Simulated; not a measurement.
# Ag4Pd2O8, PBE: a self-consistent calculation at fixed positions

Program: an electronic-structure code (development build), plane waves with its own PAW datasets. The cell is a known structure type with other elements put in, then strained and with its atoms displaced. It was generated, and needn't be a real material.

## Input

Lengths are in Å, energies in eV and positions fractional. Keys for the starting density, mixing and convergence are left out.

```yaml
crystal:
  lattice:
    - [0.017667, 4.472946, 4.387927]
    - [4.478825, 0.009309, 4.396285]
    - [4.551187, 4.553667, -0.063054]
  atoms:
    - { symbol: Ag, position: [0.494005, 0.508971, 0.502229] }
    - { symbol: Ag, position: [0.986312, 0.492961, 0.512893] }
    - { symbol: Ag, position: [0.502145, 0.497652, 0.992982] }
    - { symbol: Ag, position: [0.493423, 0.004554, 0.514494] }
    - { symbol: Pd, position: [0.126103, 0.130937, 0.117739], spin: 1.0 }
    - { symbol: Pd, position: [0.870439, 0.864662, 0.886771], spin: 1.0 }
    - { symbol: O, position: [0.226362, 0.221603, 0.232283] }
    - { symbol: O, position: [0.195019, 0.771255, 0.768433] }
    - { symbol: O, position: [0.227543, 0.222197, 0.810819] }
    - { symbol: O, position: [0.770406, 0.189534, 0.781267] }
    - { symbol: O, position: [0.8067, 0.226781, 0.24357] }
    - { symbol: O, position: [0.778268, 0.760103, 0.767948] }
    - { symbol: O, position: [0.224881, 0.813194, 0.224826] }
    - { symbol: O, position: [0.779204, 0.745064, 0.18911] }
kpoints:
  mp_grid: { grid: [4, 4, 4], shift: [0.0, 0.0, 0.0] }
magnetization:
  spin_polarized: true
scf:
  occupations: { method: fermi_dirac }
hamiltonian:
  pseudopotentials: { kind: paw }
  xc: pbe
basis:
  ecutwfc: 420
```

## Result

- Free energy: -48816.9066 eV per cell, -3486.9219 eV per atom (its zero depends on the PAW datasets)
- Energy extrapolated to zero smearing: -48816.8289 eV per cell
- Valence electrons: 160
- k-points at the start of the run: 36
- Spin: collinear, with every site's spin moment under 0.01 μB

Electrons near each atom are the smooth valence density's integral over a sphere (radii in Å: Ag 1.40, Pd 1.40, O 0.95). The spheres may overlap, only waves up to 11 Å⁻¹ are summed, and the values aren't ionic charges.

| Atom | Electrons |
|---|---|
| Ag 1 | 17.91 |
| Ag 2 | 17.92 |
| Ag 3 | 17.91 |
| Ag 4 | 17.92 |
| Pd 5 | 20.94 |
| Pd 6 | 20.60 |
| O 7 | 5.93 |
| O 8 | 5.79 |
| O 9 | 5.87 |
| O 10 | 5.78 |
| O 11 | 5.82 |
| O 12 | 5.84 |
| O 13 | 5.82 |
| O 14 | 5.90 |

Long-wave Fourier components of the smooth valence density, as its integral over the cell times exp(-iG·r), in electrons:

| h k l | d, Å | Re | Im |
|---|---|---|---|
| 0 0 1 | 5.255 | -2.06 | 3.40 |
| 1 1 1 | 5.156 | 3.17 | 0.33 |
| 0 1 0 | 5.144 | -4.75 | -0.07 |
| 1 0 0 | 5.131 | -3.01 | 0.51 |
| 1 0 1 | 4.508 | 1.44 | -1.41 |
| 0 1 1 | 4.505 | 0.08 | -0.22 |
| 1 1 0 | 4.423 | -1.54 | -3.71 |
| 1 1 2 | 3.219 | -25.8 | 5.27 |
| 0 1 -1 | 3.182 | 25.6 | 1.32 |
| 1 0 -1 | 3.175 | 25.5 | 1.66 |
| 1 -1 0 | 3.155 | 25.4 | -2.55 |
| 1 2 1 | 3.137 | -25.2 | -5.89 |
| 2 1 1 | 3.132 | -25.7 | 0.68 |
| 1 0 2 | 2.743 | -40.8 | 0.20 |

This state isn't known to be the ground state.
